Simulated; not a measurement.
# Sm2S6Tm2, r2SCAN: a self-consistent calculation at fixed positions

Program: an electronic-structure code (development build), plane waves with its own PAW datasets. The cell is a known structure type with other elements put in, at an estimated volume. It was generated, and needn't be a real material.

## Input

Lengths are in Å, energies in eV and positions fractional. Keys for the starting density, mixing and convergence are left out.

```yaml
crystal:
  lattice:
    - [3.857632, 0.0, 0.0]
    - [1.928816, -6.322716, 0.0]
    - [0.0, 0.0, -9.561653]
  atoms:
    - { symbol: Sm, position: [0.7494, 0.5012, 0.75] }
    - { symbol: Sm, position: [0.2506, 0.4988, 0.25] }
    - { symbol: S, position: [0.35482, 0.29036, 0.93481] }
    - { symbol: S, position: [0.64518, 0.70964, 0.43481] }
    - { symbol: S, position: [0.64518, 0.70964, 0.06519] }
    - { symbol: S, position: [0.35482, 0.29036, 0.56519] }
    - { symbol: S, position: [0.09061, 0.81878, 0.75] }
    - { symbol: S, position: [0.90939, 0.18122, 0.25] }
    - { symbol: Tm, position: [0.0, 0.0, 0.0] }
    - { symbol: Tm, position: [0.0, 0.0, 0.5] }
kpoints:
  mp_grid: { grid: [5, 3, 2], shift: [0.0, 0.0, 0.5] }
magnetization:
  spin_polarized: false
scf:
  occupations: { method: gaussian, width: 0.0731 }
hamiltonian:
  pseudopotentials: { kind: paw }
  xc: r2scan
basis:
  ecutwfc: 500
```

## Result

- Free energy: -47805.7026 eV per cell, -4780.5703 eV per atom (its zero depends on the PAW datasets)
- Energy extrapolated to zero smearing: -47805.6353 eV per cell
- Valence electrons: 114
- k-points at the start of the run: 15 (the crystal's symmetry wasn't imposed)
- Spin: not polarised

Electrons near each atom are the smooth valence density's integral over a sphere (radii in Å: Sm 1.40, S 1.32, Tm 1.40). The spheres may overlap, only waves up to 11 Å⁻¹ are summed, and the values aren't ionic charges.

| Atom | Electrons |
|---|---|
| Sm 1 | 13.56 |
| Sm 2 | 13.56 |
| S 3 | 5.35 |
| S 4 | 5.35 |
| S 5 | 5.35 |
| S 6 | 5.35 |
| S 7 | 5.44 |
| S 8 | 5.44 |
| Tm 9 | 20.84 |
| Tm 10 | 20.84 |

Long-wave Fourier components of the smooth valence density, as its integral over the cell times exp(-iG·r), in electrons:

| h k l | d, Å | Re | Im |
|---|---|---|---|
| 0 1 0 | 6.323 | 13.5 | 0.00 |
| 0 1 1 | 5.274 | -1.53 | 0.00 |
| 0 1 -1 | 5.274 | 1.53 | 0.00 |
| 0 0 2 | 4.781 | 17.6 | 0.00 |
| 0 1 2 | 3.813 | 50.6 | 0.00 |
| 0 1 -2 | 3.813 | 50.6 | 0.00 |
| 1 0 0 | 3.690 | 31.9 | 0.00 |
| 1 1 0 | 3.690 | 31.9 | 0.00 |
| 1 0 1 | 3.442 | -11.6 | 0.00 |
| 1 0 -1 | 3.442 | 11.6 | 0.00 |
| 1 1 1 | 3.442 | 11.6 | 0.00 |
| 1 1 -1 | 3.442 | -11.6 | 0.00 |
| 0 2 0 | 3.161 | 36.4 | 0.00 |
| 0 2 1 | 3.002 | -5.84 | 0.00 |

This state isn't known to be the ground state.
